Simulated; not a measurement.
# Mn2W2O8, a composed functional: a self-consistent calculation at fixed positions

Program: an electronic-structure code (development build), plane waves with its own PAW datasets. The cell is disordered. It was generated, and needn't be a real material.

## Input

Lengths are in Å, energies in eV and positions fractional. Keys for the starting density, mixing and convergence are left out.

```yaml
crystal:
  lattice:
    - [5.724665, 0.790308, -0.275019]
    - [0.398046, 5.865832, -0.494685]
    - [0.932654, 0.491451, 4.59938]
  atoms:
    - { symbol: Mn, position: [0.188623, 0.245799, 0.273731] }
    - { symbol: Mn, position: [0.274109, 0.98962, 0.777351] }
    - { symbol: W, position: [0.788178, 0.079312, 0.645247] }
    - { symbol: W, position: [0.333272, 0.486914, 0.718657] }
    - { symbol: O, position: [0.69569, 0.679222, 0.883516] }
    - { symbol: O, position: [0.906628, 0.46415, 0.629032] }
    - { symbol: O, position: [0.841148, 0.206954, 0.13302] }
    - { symbol: O, position: [0.544878, 0.358367, 0.121057] }
    - { symbol: O, position: [0.569703, 0.850649, 0.412524] }
    - { symbol: O, position: [0.542371, 0.98787, 0.084066] }
    - { symbol: O, position: [0.383198, 0.715072, 0.136351] }
    - { symbol: O, position: [0.655481, 0.557564, 0.313182] }
kpoints:
  mp_grid: { grid: [3, 3, 4], shift: [0.0, 0.5, 0.0] }
magnetization:
  spin_polarized: false
scf:
  occupations: { method: fermi_dirac }
  lower_state_search: "off"
hamiltonian:
  pseudopotentials: { kind: paw }
  xc: { exchange: { rpbe: 0.36, pbe: 0.64 }, correlation: pbe }
basis:
  ecutwfc: 420
```

## Result

- Free energy: -33088.9005 eV per cell, -2757.4084 eV per atom (its zero depends on the PAW datasets)
- Energy extrapolated to zero smearing: -33088.6453 eV per cell
- Valence electrons: 106
- k-points at the start of the run: 19
- Spin: not polarised

Electrons near each atom are the smooth valence density's integral over a sphere (radii in Å: Mn 1.40, W 1.40, O 0.95). The spheres may overlap, only waves up to 11 Å⁻¹ are summed, and the values aren't ionic charges.

| Atom | Electrons |
|---|---|
| Mn 1 | 14.08 |
| Mn 2 | 14.10 |
| W 3 | 11.69 |
| W 4 | 11.72 |
| O 5 | 5.28 |
| O 6 | 5.35 |
| O 7 | 5.40 |
| O 8 | 5.38 |
| O 9 | 5.40 |
| O 10 | 5.40 |
| O 11 | 5.34 |
| O 12 | 5.31 |

Long-wave Fourier components of the smooth valence density, as its integral over the cell times exp(-iG·r), in electrons:

| h k l | d, Å | Re | Im |
|---|---|---|---|
| 0 1 0 | 5.773 | 4.97 | -12.5 |
| 1 0 0 | 5.588 | -16.7 | -5.32 |
| 0 0 1 | 4.655 | 1.06 | 3.92 |
| 1 1 0 | 4.499 | -3.72 | -16.4 |
| 1 0 1 | 3.896 | -5.31 | 0.97 |
| 1 -1 0 | 3.660 | 6.07 | 12.8 |
| 0 1 1 | 3.626 | -6.71 | 8.02 |
| 0 1 -1 | 3.621 | 10.7 | -3.72 |
| 1 1 1 | 3.468 | -2.63 | 4.19 |
| 1 0 -1 | 3.325 | -11.1 | -6.76 |
| 1 1 -1 | 3.044 | 10.2 | -8.55 |
| 1 -1 1 | 3.034 | 5.07 | -13.8 |
| 0 2 0 | 2.886 | 9.07 | -3.33 |
| 1 2 0 | 2.808 | 2.72 | -6.56 |

This state isn't known to be the ground state.
